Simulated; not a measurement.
# O4PrCl3Bi2Ca2, PBE: a self-consistent calculation at fixed positions

Program: an electronic-structure code (development build), plane waves with its own PAW datasets. The cell is a stack of two films. It was generated, and needn't be a real material.

## Input

Lengths are in Å, energies in eV and positions fractional. Keys for the starting density, mixing and convergence are left out.

```yaml
crystal:
  lattice:
    - [3.863626, 0.001546, -0.000517]
    - [-0.001546, -3.860263, -0.002983]
    - [-0.002141, 0.01234, 15.99009]
  atoms:
    - { symbol: O, position: [0.692778, 0.742196, 0.25644] }
    - { symbol: O, position: [0.198171, 0.266397, 0.250683] }
    - { symbol: O, position: [0.678487, 0.758454, 0.434508] }
    - { symbol: O, position: [0.190549, 0.24315, 0.437776] }
    - { symbol: Pr, position: [0.682664, 0.227544, 0.342936] }
    - { symbol: Cl, position: [0.683657, 0.248967, 0.061669] }
    - { symbol: Bi, position: [0.190465, 0.750532, 0.18459] }
    - { symbol: Bi, position: [0.185638, 0.767233, 0.513079] }
    - { symbol: Ca, position: [0.097991, 0.817193, 0.840116] }
    - { symbol: Ca, position: [0.595501, 0.305535, 0.717331] }
    - { symbol: Cl, position: [0.093762, 0.808828, 0.652126] }
    - { symbol: Cl, position: [0.602934, 0.31338, 0.911625] }
kpoints:
  mp_grid: { grid: [5, 5, 2], shift: [0.0, 0.5, 0.0] }
magnetization:
  spin_polarized: false
scf:
  occupations: { method: fermi_dirac }
  lower_state_search: "off"
hamiltonian:
  pseudopotentials: { kind: paw }
  xc: pbe
basis:
  ecutwfc: 420
```

## Result

- Free energy: -40875.5091 eV per cell, -3406.2924 eV per atom (its zero depends on the PAW datasets)
- Energy extrapolated to zero smearing: -40875.2249 eV per cell
- Valence electrons: 108
- k-points at the start of the run: 26
- Spin: not polarised

Electrons near each atom are the smooth valence density's integral over a sphere (radii in Å: O 0.95, Pr 1.40, Cl 1.28, Bi 1.40, Ca 1.40). The spheres may overlap, only waves up to 11 Å⁻¹ are summed, and the values aren't ionic charges.

| Atom | Electrons |
|---|---|
| O 1 | 5.71 |
| O 2 | 5.72 |
| O 3 | 5.66 |
| O 4 | 5.66 |
| Pr 5 | 10.46 |
| Cl 6 | 6.21 |
| Bi 7 | 12.73 |
| Bi 8 | 12.97 |
| Ca 9 | 8.47 |
| Ca 10 | 8.56 |
| Cl 11 | 6.46 |
| Cl 12 | 6.23 |

Long-wave Fourier components of the smooth valence density, as its integral over the cell times exp(-iG·r), in electrons:

| h k l | d, Å | Re | Im |
|---|---|---|---|
| 0 0 1 | 15.990 | -15.4 | -14.9 |
| 0 0 2 | 7.995 | -10.5 | 7.04 |
| 0 0 3 | 5.330 | -12.7 | 1.75 |
| 0 0 4 | 3.998 | 7.39 | 12.0 |
| 1 0 0 | 3.864 | 1.89 | -6.88 |
| 0 1 0 | 3.860 | 2.17 | 7.05 |
| 1 0 -1 | 3.756 | -3.25 | 5.38 |
| 1 0 1 | 3.755 | -3.33 | 7.42 |
| 0 1 -1 | 3.754 | -2.48 | -7.77 |
| 0 1 1 | 3.751 | -2.51 | -7.36 |
| 1 0 -2 | 3.479 | 11.7 | 2.26 |
| 0 1 -2 | 3.478 | -9.20 | 0.97 |
| 1 0 2 | 3.478 | -9.62 | -6.60 |
| 0 1 2 | 3.474 | 11.8 | 3.45 |

This state isn't known to be the ground state.
